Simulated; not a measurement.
# Co4Ni4Ge4, r2SCAN: a self-consistent calculation at fixed positions

Program: an electronic-structure code (development build), plane waves with its own PAW datasets. The cell is a known structure type with other elements put in, then strained and with its atoms displaced. It was generated, and needn't be a real material.

## Input

Lengths are in Å, energies in eV and positions fractional. Keys for the starting density, mixing and convergence are left out.

```yaml
crystal:
  lattice:
    - [6.061403, 0.024596, -0.033202]
    - [0.015468, 3.958613, -0.065347]
    - [-0.035604, -0.111424, 6.458777]
  atoms:
    - { symbol: Co, position: [0.999386, 0.267452, 0.672326] }
    - { symbol: Co, position: [0.501811, 0.750364, 0.177079] }
    - { symbol: Co, position: [0.506897, 0.249699, 0.812898] }
    - { symbol: Co, position: [0.01532, 0.735683, 0.308501] }
    - { symbol: Ni, position: [0.35153, 0.250615, 0.439669] }
    - { symbol: Ni, position: [0.1585, 0.733626, 0.946165] }
    - { symbol: Ni, position: [0.844872, 0.263756, 0.054516] }
    - { symbol: Ni, position: [0.646782, 0.741004, 0.553574] }
    - { symbol: Ge, position: [0.209683, 0.248344, 0.110659] }
    - { symbol: Ge, position: [0.28756, 0.731737, 0.614617] }
    - { symbol: Ge, position: [0.721132, 0.253362, 0.387173] }
    - { symbol: Ge, position: [0.786266, 0.757579, 0.885085] }
kpoints:
  mp_grid: { grid: [3, 5, 3], shift: [0.0, 0.0, 0.0] }
magnetization:
  spin_polarized: false
scf:
  occupations: { method: fermi_dirac, width: 0.0307 }
  lower_state_search: "off"
hamiltonian:
  pseudopotentials: { kind: paw }
  xc: r2scan
basis:
  ecutwfc: 500
```

## Result

- Free energy: -61116.8230 eV per cell, -5093.0686 eV per atom (its zero depends on the PAW datasets)
- Energy extrapolated to zero smearing: -61116.7986 eV per cell
- Valence electrons: 196
- k-points at the start of the run: 23
- Spin: not polarised

Electrons near each atom are the smooth valence density's integral over a sphere (radii in Å: Co 1.39, Ni 1.38, Ge 1.40). The spheres may overlap, only waves up to 11 Å⁻¹ are summed, and the values aren't ionic charges.

| Atom | Electrons |
|---|---|
| Co 1 | 16.49 |
| Co 2 | 16.47 |
| Co 3 | 16.50 |
| Co 4 | 16.51 |
| Ni 5 | 18.09 |
| Ni 6 | 18.14 |
| Ni 7 | 18.12 |
| Ni 8 | 18.12 |
| Ge 9 | 13.49 |
| Ge 10 | 13.48 |
| Ge 11 | 13.43 |
| Ge 12 | 13.41 |

Long-wave Fourier components of the smooth valence density, as its integral over the cell times exp(-iG·r), in electrons:

| h k l | d, Å | Re | Im |
|---|---|---|---|
| 0 0 1 | 6.456 | 0.29 | -0.75 |
| 1 0 0 | 6.061 | -0.85 | -0.67 |
| 1 0 -1 | 4.443 | 19.2 | 1.59 |
| 1 0 1 | 4.395 | 15.8 | -1.21 |
| 0 1 0 | 3.957 | -7.46 | -0.10 |
| 0 1 -1 | 3.425 | -0.94 | 2.86 |
| 1 1 0 | 3.325 | -0.53 | -0.18 |
| 0 1 1 | 3.324 | 2.79 | 1.07 |
| 1 -1 0 | 3.302 | -5.93 | 2.23 |
| 0 0 2 | 3.228 | 15.0 | -2.30 |
| 2 0 0 | 3.030 | -2.86 | -3.07 |
| 1 1 -1 | 2.998 | 13.6 | 1.19 |
| 1 -1 1 | 2.966 | -15.6 | -0.11 |
| 1 1 1 | 2.916 | 10.6 | 1.00 |

This state isn't known to be the ground state.
